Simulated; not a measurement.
# Na4O8Ga4, a composed functional: a self-consistent calculation at fixed positions

Program: an electronic-structure code (development build), plane waves with its own PAW datasets. The cell is strained, with displaced atoms. It was generated, and needn't be a real material.

## Input

Lengths are in Å, energies in eV and positions fractional. Keys for the starting density, mixing and convergence are left out.

```yaml
crystal:
  lattice:
    - [5.479443, -0.051293, 0.017786]
    - [-0.067228, 7.15295, -0.127143]
    - [0.017139, -0.093478, 5.307899]
  atoms:
    - { symbol: Na, position: [0.555994, 0.887747, 0.015504] }
    - { symbol: Na, position: [0.434114, 0.123478, 0.496399] }
    - { symbol: Na, position: [0.935038, 0.384209, 0.516341] }
    - { symbol: Na, position: [0.079436, 0.624924, 0.020144] }
    - { symbol: O, position: [0.381625, 0.161694, 0.085689] }
    - { symbol: O, position: [0.594803, 0.838663, 0.589861] }
    - { symbol: O, position: [0.116867, 0.674823, 0.577271] }
    - { symbol: O, position: [0.889124, 0.337082, 0.079023] }
    - { symbol: O, position: [0.951303, 0.922554, 0.152162] }
    - { symbol: O, position: [0.036606, 0.089677, 0.665178] }
    - { symbol: O, position: [0.540692, 0.418942, 0.662316] }
    - { symbol: O, position: [0.471023, 0.575209, 0.15158] }
    - { symbol: Ga, position: [0.060151, 0.133797, 0.990482] }
    - { symbol: Ga, position: [0.929375, 0.872359, 0.510237] }
    - { symbol: Ga, position: [0.427832, 0.62397, 0.505527] }
    - { symbol: Ga, position: [0.570036, 0.372893, 0.994213] }
kpoints:
  mp_grid: { grid: [4, 3, 4], shift: [0.0, 0.0, 0.0] }
magnetization:
  spin_polarized: false
scf:
  occupations: { method: methfessel_paxton, width: 0.0342 }
  lower_state_search: "off"
hamiltonian:
  pseudopotentials: { kind: paw }
  xc: { exchange: r2scan, correlation: pbe }
basis:
  ecutwfc: 500
```

## Result

- Free energy: -25674.2461 eV per cell, -1604.6404 eV per atom (its zero depends on the PAW datasets)
- Energy extrapolated to zero smearing: -25674.2461 eV per cell
- Valence electrons: 136
- k-points at the start of the run: 26
- Spin: not polarised

Electrons near each atom are the smooth valence density's integral over a sphere (radii in Å: Na 1.40, O 0.95, Ga 1.40). The spheres may overlap, only waves up to 11 Å⁻¹ are summed, and the values aren't ionic charges.

| Atom | Electrons |
|---|---|
| Na 1 | 8.47 |
| Na 2 | 8.45 |
| Na 3 | 8.42 |
| Na 4 | 8.42 |
| O 5 | 5.80 |
| O 6 | 5.79 |
| O 7 | 5.84 |
| O 8 | 5.83 |
| O 9 | 5.75 |
| O 10 | 5.86 |
| O 11 | 5.82 |
| O 12 | 5.83 |
| Ga 13 | 13.76 |
| Ga 14 | 13.19 |
| Ga 15 | 13.47 |
| Ga 16 | 13.67 |

Long-wave Fourier components of the smooth valence density, as the integral over the cell of the density times exp(-iG·r), in electrons:

| h k l | d, Å | Re | Im |
|---|---|---|---|
| 0 1 0 | 7.149 | -0.07 | -0.95 |
| 1 0 0 | 5.479 | -0.62 | -0.55 |
| 0 0 1 | 5.305 | 0.78 | 1.50 |
| 1 -1 0 | 4.388 | 14.9 | 1.02 |
| 0 1 -1 | 4.334 | -0.74 | -20.1 |
| 1 1 0 | 4.310 | 17.2 | -0.22 |
| 0 1 1 | 4.190 | 1.42 | -19.8 |
| 1 0 1 | 3.823 | -0.18 | 1.49 |
| 1 0 -1 | 3.800 | 0.52 | -0.36 |
| 0 2 0 | 3.574 | 1.47 | 0.13 |
| 1 -1 1 | 3.426 | -0.18 | -3.67 |
| 1 1 -1 | 3.373 | -1.40 | -9.07 |
| 1 -1 -1 | 3.338 | 0.44 | -6.47 |
| 1 1 1 | 3.318 | 3.02 | -4.24 |

This state isn't known to be the ground state.
